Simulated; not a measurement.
# Co2F6, PBE +U: a self-consistent calculation at fixed positions

Program: an electronic-structure code (development build), plane waves with its own PAW datasets. The cell is a known structure type with other elements put in, at an estimated volume. It was generated, and needn't be a real material.

## Input

Lengths are in Å, energies in eV and positions fractional. Keys for the starting density, mixing and convergence are left out.

```yaml
crystal:
  lattice:
    - [3.70940737, 0.0, 0.0]
    - [0.0, 3.70940737, 0.0]
    - [0.0, 0.0, 7.41881474]
  atoms:
    - { symbol: Co, position: [0.0, 0.0, 0.0], spin: 4.0 }
    - { symbol: Co, position: [0.0, 0.0, 0.5], spin: -4.0 }
    - { symbol: F, position: [0.5, 0.0, 0.0] }
    - { symbol: F, position: [0.5, 0.0, 0.5] }
    - { symbol: F, position: [0.0, 0.5, 0.0] }
    - { symbol: F, position: [0.0, 0.5, 0.5] }
    - { symbol: F, position: [0.0, 0.0, 0.25] }
    - { symbol: F, position: [0.0, 0.0, 0.75] }
kpoints:
  mp_grid: { grid: [5, 5, 3], shift: [0.0, 0.0, 0.0] }
magnetization:
  spin_polarized: true
scf:
  occupations: { method: fermi_dirac, width: 0.0397 }
hamiltonian:
  pseudopotentials: { kind: paw }
  xc: pbe
  hubbard:
    projectors: all-electron-ortho-atomic
    sites: [{ species: Co, l: d, u_eff: 3.08 }]
basis:
  ecutwfc: 420
```

## Result

- Free energy: -15096.5238 eV per cell, -1887.0655 eV per atom (its zero depends on the PAW datasets)
- Energy extrapolated to zero smearing: -15096.5210 eV per cell
- Valence electrons: 76
- k-points at the start of the run: 38 (the crystal's symmetry wasn't imposed)
- Spin: collinear
- Total spin moment of the cell: about 0.0 μB

Electrons near each atom are the smooth valence density's integral over a sphere (radii in Å: Co 1.39, F 0.96). The spheres may overlap, only waves up to 11 Å⁻¹ are summed, and the values aren't ionic charges. The spin moments are the program's own, from other spheres that don't overlap.

| Atom | Electrons | Spin moment, μB |
|---|---|---|
| Co 1 | 17.73 | 3.02 |
| Co 2 | 17.74 | -3.02 |
| F 3 | 6.78 | 0.15 |
| F 4 | 6.77 | -0.20 |
| F 5 | 6.77 | 0.17 |
| F 6 | 6.77 | -0.20 |
| F 7 | 6.77 | 0.04 |
| F 8 | 6.77 | 0.04 |

Long-wave Fourier components of the smooth valence density, as the integral over the cell of the density times exp(-iG·r), in electrons:

| h k l | d, Å | Re | Im |
|---|---|---|---|
| 0 0 1 | 7.419 | 0.03 | 0.00 |
| 0 0 2 | 3.709 | 38.6 | 0.00 |
| 0 1 0 | 3.709 | 38.6 | 0.00 |
| 1 0 0 | 3.709 | 38.5 | 0.00 |
| 0 1 1 | 3.318 | -0.05 | 0.00 |
| 1 0 1 | 3.318 | -0.04 | 0.00 |
| 1 0 -1 | 3.318 | -0.06 | 0.00 |
| 0 1 2 | 2.623 | 12.6 | 0.00 |
| 0 1 -2 | 2.623 | 12.7 | 0.00 |
| 1 0 2 | 2.623 | 12.6 | 0.00 |
| 1 0 -2 | 2.623 | 12.6 | 0.00 |
| 1 1 0 | 2.623 | 12.5 | 0.00 |
| 1 -1 0 | 2.623 | 12.7 | 0.00 |
| 0 0 3 | 2.473 | 0.12 | 0.00 |

This state isn't known to be the ground state.
